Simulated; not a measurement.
# In5IrPt, PBE: a self-consistent calculation at fixed positions

Program: an electronic-structure code (development build), plane waves with its own PAW datasets. The cell is a known structure type with other elements put in, at an estimated volume. It was generated, and needn't be a real material.

## Input

Lengths are in Å, energies in eV and positions fractional. Keys for the starting density, mixing and convergence are left out.

```yaml
crystal:
  lattice:
    - [4.585876, 0.0, 0.0]
    - [0.0, 4.585876, 0.0]
    - [0.0, 0.0, 7.348064]
  atoms:
    - { symbol: In, position: [0.5, 0.5, 0.0] }
    - { symbol: Ir, position: [0.0, 0.0, 0.5] }
    - { symbol: In, position: [0.5, 0.0, 0.29974] }
    - { symbol: In, position: [0.0, 0.5, 0.29974] }
    - { symbol: In, position: [0.5, 0.0, 0.70026] }
    - { symbol: In, position: [0.0, 0.5, 0.70026] }
    - { symbol: Pt, position: [0.0, 0.0, 0.0] }
kpoints:
  mp_grid: { grid: [4, 4, 3], shift: [0.0, 0.0, 0.0] }
magnetization:
  spin_polarized: false
scf:
  occupations: { method: fermi_dirac, width: 0.1498 }
  lower_state_search: "off"
hamiltonian:
  pseudopotentials: { kind: paw }
  xc: pbe
basis:
  ecutwfc: 420
```

## Result

- Free energy: -52447.6497 eV per cell, -7492.5214 eV per atom (its zero depends on the PAW datasets)
- Energy extrapolated to zero smearing: -52447.5384 eV per cell
- Valence electrons: 100
- k-points at the start of the run: 12
- Spin: not polarised

Electrons near each atom are the smooth valence density's integral over a sphere (radii in Å: In 1.40, Ir 1.40, Pt 1.40). The spheres may overlap, only waves up to 11 Å⁻¹ are summed, and the values aren't ionic charges.

| Atom | Electrons |
|---|---|
| In 1 | 11.40 |
| Ir 2 | 16.10 |
| In 3 | 11.48 |
| In 4 | 11.48 |
| In 5 | 11.48 |
| In 6 | 11.48 |
| Pt 7 | 16.73 |

Long-wave Fourier components of the smooth valence density, as its integral over the cell times exp(-iG·r), in electrons:

| h k l | d, Å | Re | Im |
|---|---|---|---|
| 0 0 1 | 7.348 | -1.68 | 0.00 |
| 0 1 0 | 4.586 | 17.9 | 0.00 |
| 1 0 0 | 4.586 | 17.9 | 0.00 |
| 0 1 1 | 3.890 | -8.23 | 0.00 |
| 0 1 -1 | 3.890 | -8.23 | 0.00 |
| 1 0 1 | 3.890 | -8.23 | 0.00 |
| 1 0 -1 | 3.890 | -8.23 | 0.00 |
| 0 0 2 | 3.674 | 4.95 | 0.00 |
| 1 1 0 | 3.243 | -1.69 | 0.00 |
| 1 -1 0 | 3.243 | -1.69 | 0.00 |
| 1 1 1 | 2.967 | 17.6 | 0.00 |
| 1 1 -1 | 2.967 | 17.6 | 0.00 |
| 1 -1 1 | 2.967 | 17.6 | 0.00 |
| 1 -1 -1 | 2.967 | 17.6 | 0.00 |

This state isn't known to be the ground state.
